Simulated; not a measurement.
# F2Sr2Se2Cu2, PBE: a self-consistent calculation at fixed positions

Program: an electronic-structure code (development build), plane waves with its own PAW datasets. The cell matches entry 1528748 of the Crystallography Open Database, at 1.033 times its volume per atom.

## Input

Lengths are in Å, energies in eV and positions fractional. Keys for the starting density, mixing and convergence are left out.

```yaml
crystal:
  lattice:
    - [4.107569, 0.0, 0.0]
    - [0.0, 4.107569, 0.0]
    - [0.0, 0.0, 8.938992]
  atoms:
    - { symbol: F, position: [0.25, 0.75, 0.5] }
    - { symbol: F, position: [0.75, 0.25, 0.5] }
    - { symbol: Sr, position: [0.25, 0.25, 0.1601] }
    - { symbol: Sr, position: [0.75, 0.75, 0.8399] }
    - { symbol: Se, position: [0.25, 0.25, 0.6708] }
    - { symbol: Se, position: [0.75, 0.75, 0.3292] }
    - { symbol: Cu, position: [0.25, 0.75, 0.0] }
    - { symbol: Cu, position: [0.75, 0.25, 0.0] }
kpoints:
  mp_grid: { grid: [5, 5, 2], shift: [0.5, 0.5, 0.0] }
magnetization:
  spin_polarized: false
scf:
  occupations: { method: fermi_dirac, width: 0.0104 }
  lower_state_search: "off"
hamiltonian:
  pseudopotentials: { kind: paw }
  xc: pbe
total_charge: -1
basis:
  ecutwfc: 420
```

## Result

- Free energy: -32877.6094 eV per cell, -4109.7012 eV per atom (its zero depends on the PAW datasets)
- Energy extrapolated to zero smearing: -32877.6077 eV per cell
- Valence electrons: 105
- k-points at the start of the run: 12
- Spin: not polarised

Electrons near each atom are the smooth valence density's integral over a sphere (radii in Å: F 0.96, Sr 1.40, Se 1.40, Cu 1.40). The spheres may overlap, only waves up to 11 Å⁻¹ are summed, and the values aren't ionic charges.

| Atom | Electrons |
|---|---|
| F 1 | 6.60 |
| F 2 | 6.60 |
| Sr 3 | 8.47 |
| Sr 4 | 8.47 |
| Se 5 | 14.76 |
| Se 6 | 14.76 |
| Cu 7 | 18.80 |
| Cu 8 | 18.80 |

Long-wave Fourier components of the smooth valence density, as its integral over the cell times exp(-iG·r), in electrons:

| h k l | d, Å | Re | Im |
|---|---|---|---|
| 0 0 1 | 8.939 | 18.1 | 0.00 |
| 0 0 2 | 4.470 | 25.9 | 0.00 |
| 0 1 1 | 3.732 | 11.8 | 0.00 |
| 0 1 -1 | 3.732 | -11.8 | 0.00 |
| 1 0 1 | 3.732 | 11.8 | 0.00 |
| 1 0 -1 | 3.732 | -11.8 | 0.00 |
| 0 1 2 | 3.024 | -26.7 | 0.00 |
| 0 1 -2 | 3.024 | 26.7 | 0.00 |
| 1 0 2 | 3.024 | -26.7 | 0.00 |
| 1 0 -2 | 3.024 | 26.7 | 0.00 |
| 0 0 3 | 2.980 | 30.5 | 0.00 |
| 1 1 0 | 2.905 | 9.56 | 0.00 |
| 1 -1 0 | 2.905 | -9.56 | 0.00 |
| 1 1 1 | 2.762 | 22.7 | 0.00 |

This state isn't known to be the ground state.
